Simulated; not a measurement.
# RhLiO2, LDA with spin-orbit coupling: a self-consistent calculation at fixed positions

Program: an electronic-structure code (development build), plane waves with its own PAW datasets. The cell is strained, with displaced atoms. It was generated, and needn't be a real material.

## Input

Lengths are in Å, energies in eV and positions fractional. Keys for the starting density, mixing and convergence are left out.

```yaml
crystal:
  lattice:
    - [3.094218, 0.021389, -0.021719]
    - [-1.528586, 2.6904, 0.013191]
    - [-1.575215, 0.893919, 4.952099]
  atoms:
    - { symbol: Rh, position: [0.010813, 0.01759, 0.976813], spin: 1, spin_axis: [-0.29874, 0.16953, 0.93916] }
    - { symbol: Li, position: [0.571745, 0.552031, 0.519271] }
    - { symbol: O, position: [0.310226, 0.681937, 0.68452] }
    - { symbol: O, position: [0.696798, 0.269571, 0.217242] }
kpoints:
  mp_grid: { grid: [7, 7, 4], shift: [0.5, 0.0, 0.5] }
magnetization:
  noncollinear: true
  spin_orbit: true
scf:
  occupations: { method: fermi_dirac }
hamiltonian:
  pseudopotentials: { kind: paw_fr }
  xc: lda
basis:
  ecutwfc: 420
```

## Result

- Free energy: -7590.8961 eV per cell, -1897.7240 eV per atom (its zero depends on the PAW datasets)
- Energy extrapolated to zero smearing: -7590.8616 eV per cell
- Valence electrons: 32
- k-points at the start of the run: 196
- Spin: spinor wavefunctions, with every site's spin moment under 0.01 μB

Electrons near each atom are the smooth valence density's integral over a sphere (radii in Å: Rh 1.40, Li 1.40, O 0.95). The spheres may overlap, only waves up to 11 Å⁻¹ are summed, and the values aren't ionic charges.

| Atom | Electrons |
|---|---|
| Rh 1 | 16.15 |
| Li 2 | 4.30 |
| O 3 | 5.59 |
| O 4 | 5.51 |

Long-wave Fourier components of the smooth valence density, as the integral over the cell of the density times exp(-iG·r), in electrons:

| h k l | d, Å | Re | Im |
|---|---|---|---|
| 0 0 1 | 4.940 | 10.4 | 2.05 |
| 0 1 0 | 2.656 | 5.57 | -0.74 |
| 1 0 0 | 2.652 | 5.07 | 0.14 |
| 1 -1 -1 | 2.632 | 12.4 | -3.45 |
| 1 0 -1 | 2.547 | 3.94 | -0.17 |
| 0 1 1 | 2.539 | 4.16 | -3.72 |
| 1 -1 0 | 2.501 | 4.50 | 1.28 |
| 0 0 2 | 2.470 | 4.10 | -2.22 |
| 0 1 -1 | 2.181 | 15.3 | -3.22 |
| 1 -1 -2 | 2.179 | 11.9 | -4.75 |
| 1 0 1 | 2.171 | 14.9 | 1.49 |
| 1 0 -2 | 2.008 | 7.48 | -3.98 |
| 0 1 2 | 1.998 | 7.36 | 3.94 |
| 1 -1 1 | 1.971 | 2.11 | 1.18 |

This state isn't known to be the ground state.
